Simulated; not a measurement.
# Na2MgC2O6, r2SCAN: a self-consistent calculation at fixed positions

Program: an electronic-structure code (development build), plane waves with its own PAW datasets. The cell is strained, with displaced atoms. It was generated, and needn't be a real material.

## Input

Lengths are in Å, energies in eV and positions fractional. Keys for the starting density, mixing and convergence are left out.

```yaml
crystal:
  lattice:
    - [4.789911, 0.042686, -0.013127]
    - [-2.357988, 4.197888, -0.00789]
    - [-2.397159, 1.366595, 5.288057]
  atoms:
    - { symbol: Na, position: [0.201504, 0.798354, 0.594379] }
    - { symbol: Na, position: [0.806361, 0.198617, 0.414811] }
    - { symbol: Mg, position: [0.004971, 0.996454, 0.996965] }
    - { symbol: C, position: [0.407584, 0.601869, 0.226502] }
    - { symbol: C, position: [0.589966, 0.40648, 0.766129] }
    - { symbol: O, position: [0.704243, 0.681318, 0.230899] }
    - { symbol: O, position: [0.325804, 0.798821, 0.22586] }
    - { symbol: O, position: [0.208427, 0.289595, 0.224899] }
    - { symbol: O, position: [0.300829, 0.312809, 0.774363] }
    - { symbol: O, position: [0.686733, 0.218052, 0.774416] }
    - { symbol: O, position: [0.783059, 0.696903, 0.772665] }
kpoints:
  mp_grid: { grid: [5, 5, 4], shift: [0.0, 0.0, 0.5] }
magnetization:
  spin_polarized: false
scf:
  occupations: { method: fermi_dirac, width: 0.0464 }
  lower_state_search: "off"
hamiltonian:
  pseudopotentials: { kind: paw }
  xc: r2scan
basis:
  ecutwfc: 500
```

## Result

- Free energy: -8824.1196 eV per cell, -802.1927 eV per atom (its zero depends on the PAW datasets)
- Energy extrapolated to zero smearing: -8824.1196 eV per cell
- Valence electrons: 72
- k-points at the start of the run: 50
- Spin: not polarised

Electrons near each atom are the smooth valence density's integral over a sphere (radii in Å: Na 1.40, Mg 1.40, C 1.06, O 0.95). The spheres may overlap, only waves up to 11 Å⁻¹ are summed, and the values aren't ionic charges.

| Atom | Electrons |
|---|---|
| Na 1 | 8.38 |
| Na 2 | 8.39 |
| Mg 3 | 10.10 |
| C 4 | 6.28 |
| C 5 | 6.73 |
| O 6 | 6.07 |
| O 7 | 6.20 |
| O 8 | 5.97 |
| O 9 | 6.12 |
| O 10 | 6.22 |
| O 11 | 6.10 |

Long-wave Fourier components of the smooth valence density, as the integral over the cell of the density times exp(-iG·r), in electrons:

| h k l | d, Å | Re | Im |
|---|---|---|---|
| 0 0 1 | 5.286 | 0.89 | 0.56 |
| 0 1 0 | 4.084 | 3.72 | -0.06 |
| 1 0 0 | 4.049 | 3.34 | -0.09 |
| 1 -1 -1 | 4.002 | 4.01 | -0.63 |
| 1 0 -1 | 3.722 | 7.03 | -0.60 |
| 0 1 1 | 3.714 | 7.49 | -0.51 |
| 1 -1 0 | 3.664 | 6.83 | -0.57 |
| 0 1 -1 | 2.899 | -0.93 | 0.69 |
| 1 0 1 | 2.870 | -1.01 | -0.54 |
| 1 -1 -2 | 2.863 | -1.62 | -0.16 |
| 0 0 2 | 2.643 | -15.2 | -0.05 |
| 1 0 -2 | 2.540 | 28.1 | -0.38 |
| 0 1 2 | 2.527 | 27.2 | -0.24 |
| 1 -1 1 | 2.515 | 27.3 | -0.86 |

This state isn't known to be the ground state.
